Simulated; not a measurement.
# Bi2Zr2Te2, PBE: a self-consistent calculation at fixed positions

Program: an electronic-structure code (development build), plane waves with its own PAW datasets. The cell is a known structure type with other elements put in, then strained and with its atoms displaced. It was generated, and needn't be a real material.

## Input

Lengths are in Å, energies in eV and positions fractional. Keys for the starting density, mixing and convergence are left out.

```yaml
crystal:
  lattice:
    - [4.186043, -0.010817, 0.012479]
    - [-0.010817, 4.205394, 0.021674]
    - [0.026403, 0.04586, 8.822238]
  atoms:
    - { symbol: Bi, position: [0.982166, 0.053669, 0.024678] }
    - { symbol: Bi, position: [0.516882, 0.5263, 0.977979] }
    - { symbol: Zr, position: [0.930047, 0.551656, 0.295606] }
    - { symbol: Zr, position: [0.50168, 0.064861, 0.719303] }
    - { symbol: Te, position: [0.015258, 0.468032, 0.60046] }
    - { symbol: Te, position: [0.548092, 0.958039, 0.373678] }
kpoints:
  mp_grid: { grid: [4, 4, 2], shift: [0.0, 0.5, 0.5] }
magnetization:
  spin_polarized: false
scf:
  occupations: { method: fermi_dirac }
  lower_state_search: "off"
hamiltonian:
  pseudopotentials: { kind: paw }
  xc: pbe
basis:
  ecutwfc: 420
```

## Result

- Free energy: -47121.2642 eV per cell, -7853.5440 eV per atom (its zero depends on the PAW datasets)
- Energy extrapolated to zero smearing: -47121.1800 eV per cell
- Valence electrons: 86
- k-points at the start of the run: 16
- Spin: not polarised

Electrons near each atom are the smooth valence density's integral over a sphere (radii in Å: Bi 1.40, Zr 1.40, Te 1.40). The spheres may overlap, only waves up to 11 Å⁻¹ are summed, and the values aren't ionic charges.

| Atom | Electrons |
|---|---|
| Bi 1 | 13.02 |
| Bi 2 | 13.05 |
| Zr 3 | 10.22 |
| Zr 4 | 9.93 |
| Te 5 | 14.27 |
| Te 6 | 14.36 |

Long-wave Fourier components of the smooth valence density, as its integral over the cell times exp(-iG·r), in electrons:

| h k l | d, Å | Re | Im |
|---|---|---|---|
| 0 0 1 | 8.822 | -0.40 | -1.83 |
| 0 0 2 | 4.411 | 9.55 | 1.68 |
| 0 1 0 | 4.205 | -0.92 | -1.64 |
| 1 0 0 | 4.186 | -0.26 | 8.23 |
| 0 1 1 | 3.811 | 9.52 | -5.48 |
| 1 0 1 | 3.791 | 4.02 | -2.67 |
| 0 1 -1 | 3.781 | -6.39 | 1.58 |
| 1 0 -1 | 3.773 | -8.07 | 2.02 |
| 0 1 2 | 3.059 | -11.2 | 7.26 |
| 1 0 2 | 3.046 | -1.16 | -18.5 |
| 0 1 -2 | 3.028 | 3.78 | -9.78 |
| 1 0 -2 | 3.027 | 8.97 | 16.6 |
| 1 -1 0 | 2.974 | -11.4 | 5.21 |
| 1 1 0 | 2.959 | -14.5 | -2.75 |

This state isn't known to be the ground state.
